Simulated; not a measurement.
# GeMn6C2, PBE with spin-orbit coupling: a self-consistent calculation at fixed positions

Program: an electronic-structure code (development build), plane waves with its own PAW datasets. The cell is a crystal's, with a point defect. It was generated, and needn't be a real material.

## Input

Lengths are in Å, energies in eV and positions fractional. Keys for the starting density, mixing and convergence are left out.

```yaml
crystal:
  lattice:
    - [-0.008372, 5.424813, -0.02043]
    - [5.422599, -0.008372, -0.043529]
    - [2.739753, 2.72354, -4.082135]
  atoms:
    - { symbol: Ge, position: [0.739728, 0.239199, 0.514945] }
    - { symbol: Mn, position: [0.699626, 0.215777, 0.988649] }
    - { symbol: Mn, position: [0.219099, 0.302724, 0.001605] }
    - { symbol: Mn, position: [0.298708, 0.794347, 0.000483] }
    - { symbol: Mn, position: [0.802776, 0.693673, 0.99995] }
    - { symbol: C, position: [0.006525, 0.999953, 0.987172] }
    - { symbol: C, position: [0.502973, 0.493775, 0.005746] }
    - { symbol: Mn, position: [0.249311, 0.250235, 0.515902] }
    - { symbol: Mn, position: [0.739099, 0.746061, 0.50512] }
kpoints:
  mp_grid: { grid: [4, 4, 5], shift: [0.5, 0.5, 0.0] }
magnetization:
  noncollinear: true
  spin_orbit: true
scf:
  occupations: { method: fermi_dirac }
hamiltonian:
  pseudopotentials: { kind: paw_fr }
  xc: pbe
total_charge: -1
basis:
  ecutwfc: 420
```

## Result

- Free energy: -28173.6888 eV per cell, -3130.4099 eV per atom (its zero depends on the PAW datasets)
- Energy extrapolated to zero smearing: -28173.3566 eV per cell
- Valence electrons: 113
- k-points at the start of the run: 40
- Spin: spinor wavefunctions, with every site's spin moment under 0.01 μB

Electrons near each atom are the smooth valence density's integral over a sphere (radii in Å: Ge 1.40, Mn 1.40, C 1.06). The spheres may overlap, only waves up to 11 Å⁻¹ are summed, and the values aren't ionic charges.

| Atom | Electrons |
|---|---|
| Ge 1 | 13.22 |
| Mn 2 | 15.06 |
| Mn 3 | 15.00 |
| Mn 4 | 15.01 |
| Mn 5 | 15.02 |
| C 6 | 4.15 |
| C 7 | 4.31 |
| Mn 8 | 14.87 |
| Mn 9 | 14.72 |

Long-wave Fourier components of the smooth valence density, as its integral over the cell times exp(-iG·r), in electrons:

| h k l | d, Å | Re | Im |
|---|---|---|---|
| 0 1 1 | 4.540 | -0.05 | 11.7 |
| 1 0 1 | 4.523 | -0.88 | -12.1 |
| 1 0 0 | 4.491 | -2.75 | 10.9 |
| 0 1 0 | 4.473 | -1.86 | -11.9 |
| 0 0 1 | 4.050 | 19.0 | 3.52 |
| 1 -1 0 | 3.841 | 14.2 | -2.13 |
| 1 1 1 | 3.829 | 14.4 | 0.86 |
| 1 1 2 | 2.806 | -9.77 | 3.48 |
| 1 -1 -1 | 2.795 | -9.76 | -2.49 |
| 1 -1 1 | 2.779 | -9.57 | -3.10 |
| 1 1 0 | 2.759 | -9.07 | 0.79 |
| 2 0 1 | 2.712 | 0.56 | 2.01 |
| 0 2 1 | 2.711 | 0.89 | 0.08 |
| 0 1 2 | 2.432 | -3.05 | -7.53 |

A later search on this cell and these settings reached a state 232 meV per atom lower, so the state above isn't the ground state.
